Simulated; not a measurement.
# W4Pb2, PBEsol +U with spin-orbit coupling: a self-consistent calculation at fixed positions

Program: an electronic-structure code (development build), plane waves with its own PAW datasets. The cell is a known structure type with other elements put in, at an estimated volume. It was generated, and needn't be a real material.

## Input

Lengths are in Å, energies in eV and positions fractional. Keys for the starting density, mixing and convergence are left out.

```yaml
crystal:
  lattice:
    - [5.04892297, 0.0, 0.0]
    - [-2.52446199, 4.37250055, 0.0]
    - [0.0, 0.0, 6.02994191]
  atoms:
    - { symbol: W, position: [0.0, 0.0, 0.0], spin: 1, spin_axis: [-0.44199, -0.52917, -0.72431] }
    - { symbol: W, position: [0.0, 0.0, 0.5], spin: 1, spin_axis: [-0.44199, -0.52917, -0.72431] }
    - { symbol: W, position: [0.3333, 0.6667, 0.75], spin: 1, spin_axis: [-0.44199, -0.52917, -0.72431] }
    - { symbol: W, position: [0.6666, 0.3333, 0.25], spin: 1, spin_axis: [-0.44199, -0.52917, -0.72431] }
    - { symbol: Pb, position: [0.3333, 0.6667, 0.25] }
    - { symbol: Pb, position: [0.6666, 0.3333, 0.75] }
kpoints:
  mp_grid: { grid: [4, 4, 3], shift: [0.0, 0.0, 0.0] }
magnetization:
  noncollinear: true
  spin_orbit: true
scf:
  occupations: { method: fermi_dirac }
hamiltonian:
  pseudopotentials: { kind: paw_fr }
  xc: pbesol
  hubbard:
    projectors: all-electron-ortho-atomic
    sites: [{ species: W, l: d, u_eff: 1.43 }]
basis:
  ecutwfc: 420
```

## Result

- Free energy: -64691.8401 eV per cell, -10781.9734 eV per atom (its zero depends on the PAW datasets)
- Energy extrapolated to zero smearing: -64691.7356 eV per cell
- Valence electrons: 84
- k-points at the start of the run: 48
- Spin: spinor wavefunctions
- Total spin moment of the cell: about (-1.0, -1.2, -0.8) μB

Electrons near each atom are the smooth valence density's integral over a sphere (radii in Å: W 1.40, Pb 1.40). The spheres may overlap, only waves up to 11 Å⁻¹ are summed, and the values aren't ionic charges. The spin moments are the program's own, under a smooth weight round each atom that overlaps its neighbours', so an atom can show some of a neighbour's spin and they needn't add up to the total.

| Atom | Electrons | Spin moment (x, y, z), μB |
|---|---|---|
| W 1 | 11.96 | 0.33, 0.39, 0.32 |
| W 2 | 11.96 | 0.34, 0.39, 0.32 |
| W 3 | 12.10 | -0.65, -0.76, -0.58 |
| W 4 | 12.10 | -0.65, -0.76, -0.58 |
| Pb 5 | 12.21 | -0.01, -0.01, -0.01 |
| Pb 6 | 12.21 | -0.01, -0.01, -0.01 |

Eigenvalues of the Hubbard occupation matrices (spin and orbital together):

- W 1 5d: 0.19 0.21 0.34 0.38 0.46 0.50 0.62 0.69 0.72 0.74
- W 2 5d: 0.19 0.21 0.34 0.38 0.46 0.49 0.63 0.69 0.72 0.74
- W 3 5d: 0.25 0.27 0.29 0.33 0.36 0.58 0.66 0.71 0.79 0.80
- W 4 5d: 0.25 0.27 0.29 0.33 0.36 0.58 0.66 0.71 0.79 0.80

Long-wave Fourier components of the smooth valence density, as its integral over the cell times exp(-iG·r), in electrons:

| h k l | d, Å | Re | Im |
|---|---|---|---|
| 0 1 0 | 4.372 | -0.07 | 0.00 |
| 1 -1 0 | 4.372 | -0.08 | -0.01 |
| 1 0 0 | 4.372 | -0.08 | -0.01 |
| 0 1 1 | 3.540 | 0.18 | 0.00 |
| 0 1 -1 | 3.540 | -0.19 | 0.00 |
| 1 -1 1 | 3.540 | 0.19 | 0.00 |
| 1 -1 -1 | 3.540 | -0.19 | 0.00 |
| 1 0 1 | 3.540 | -0.18 | 0.00 |
| 1 0 -1 | 3.540 | 0.19 | 0.00 |
| 0 0 2 | 3.015 | -15.2 | 0.00 |
| 1 -2 0 | 2.525 | 35.4 | 0.01 |
| 1 1 0 | 2.525 | 35.4 | 0.01 |
| 2 -1 0 | 2.525 | 35.4 | 0.01 |
| 0 1 2 | 2.482 | 22.8 | 0.00 |

This state isn't known to be the ground state.
